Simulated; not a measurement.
# Si14Cs2, a composed functional: a self-consistent calculation at fixed positions

Program: an electronic-structure code (development build), plane waves with its own PAW datasets. The cell is a known structure type with other elements put in, then strained and with its atoms displaced. It was generated, and needn't be a real material.

## Input

Lengths are in Å, energies in eV and positions fractional. Keys for the starting density, mixing and convergence are left out.

```yaml
crystal:
  lattice:
    - [6.512285, -0.007582, -0.027441]
    - [-3.262708, 5.684969, 0.016134]
    - [-3.298462, 1.901592, 9.772618]
  atoms:
    - { symbol: Si, position: [0.422429, 0.583834, 0.358891] }
    - { symbol: Si, position: [0.543351, 0.465808, 0.601021] }
    - { symbol: Si, position: [0.210184, 0.788328, 0.216122] }
    - { symbol: Si, position: [0.232796, 0.192613, 0.22883] }
    - { symbol: Si, position: [0.80243, 0.782474, 0.258439] }
    - { symbol: Si, position: [0.805173, 0.258342, 0.751948] }
    - { symbol: Si, position: [0.238208, 0.275579, 0.777531] }
    - { symbol: Si, position: [0.831175, 0.799748, 0.753241] }
    - { symbol: Si, position: [0.798711, 0.197089, 0.032139] }
    - { symbol: Si, position: [0.824581, 0.564554, 0.053194] }
    - { symbol: Si, position: [0.438206, 0.228572, 0.048044] }
    - { symbol: Si, position: [0.205777, 0.79204, 0.965547] }
    - { symbol: Si, position: [0.62433, 0.860704, 0.942583] }
    - { symbol: Si, position: [0.186848, 0.4646, 0.958289] }
    - { symbol: Cs, position: [0.770437, 0.146565, 0.427654] }
    - { symbol: Cs, position: [0.217849, 0.791942, 0.608446] }
kpoints:
  mp_grid: { grid: [3, 3, 2], shift: [0.5, 0.0, 0.5] }
magnetization:
  spin_polarized: false
scf:
  occupations: { method: fermi_dirac, width: 0.0799 }
  lower_state_search: "off"
hamiltonian:
  pseudopotentials: { kind: paw }
  xc: { exchange: r2scan, correlation: pbe }
basis:
  ecutwfc: 500
```

## Result

- Free energy: -20306.3836 eV per cell, -1269.1490 eV per atom (its zero depends on the PAW datasets)
- Energy extrapolated to zero smearing: -20306.3011 eV per cell
- Valence electrons: 74
- k-points at the start of the run: 9
- Spin: not polarised

Electrons near each atom are the smooth valence density's integral over a sphere (radii in Å: Si 1.40, Cs 1.40). The spheres may overlap, only waves up to 11 Å⁻¹ are summed, and the values aren't ionic charges.

| Atom | Electrons |
|---|---|
| Si 1 | 3.34 |
| Si 2 | 3.18 |
| Si 3 | 3.31 |
| Si 4 | 3.04 |
| Si 5 | 2.96 |
| Si 6 | 3.07 |
| Si 7 | 2.98 |
| Si 8 | 2.94 |
| Si 9 | 3.49 |
| Si 10 | 3.42 |
| Si 11 | 3.37 |
| Si 12 | 3.55 |
| Si 13 | 3.30 |
| Si 14 | 3.56 |
| Cs 15 | 6.72 |
| Cs 16 | 6.73 |

Long-wave Fourier components of the smooth valence density, as its integral over the cell times exp(-iG·r), in electrons:

| h k l | d, Å | Re | Im |
|---|---|---|---|
| 0 0 1 | 9.758 | 3.83 | 0.94 |
| 0 1 0 | 5.576 | 1.25 | 1.79 |
| 1 -1 -1 | 5.561 | 0.95 | -0.34 |
| 1 0 0 | 5.535 | 0.67 | -0.22 |
| 0 1 1 | 5.298 | -3.31 | -2.65 |
| 1 0 -1 | 5.278 | -0.10 | -2.58 |
| 1 -1 0 | 5.262 | -4.67 | 1.44 |
| 0 0 2 | 4.879 | 3.01 | -1.39 |
| 1 -1 -2 | 4.492 | 2.22 | 0.67 |
| 0 1 -1 | 4.486 | -0.90 | 0.43 |
| 1 0 1 | 4.455 | 2.87 | -0.04 |
| 0 1 2 | 4.079 | 2.85 | -0.27 |
| 1 0 -2 | 4.077 | 2.64 | 3.11 |
| 1 -1 1 | 4.052 | 1.53 | -2.95 |

This state isn't known to be the ground state.
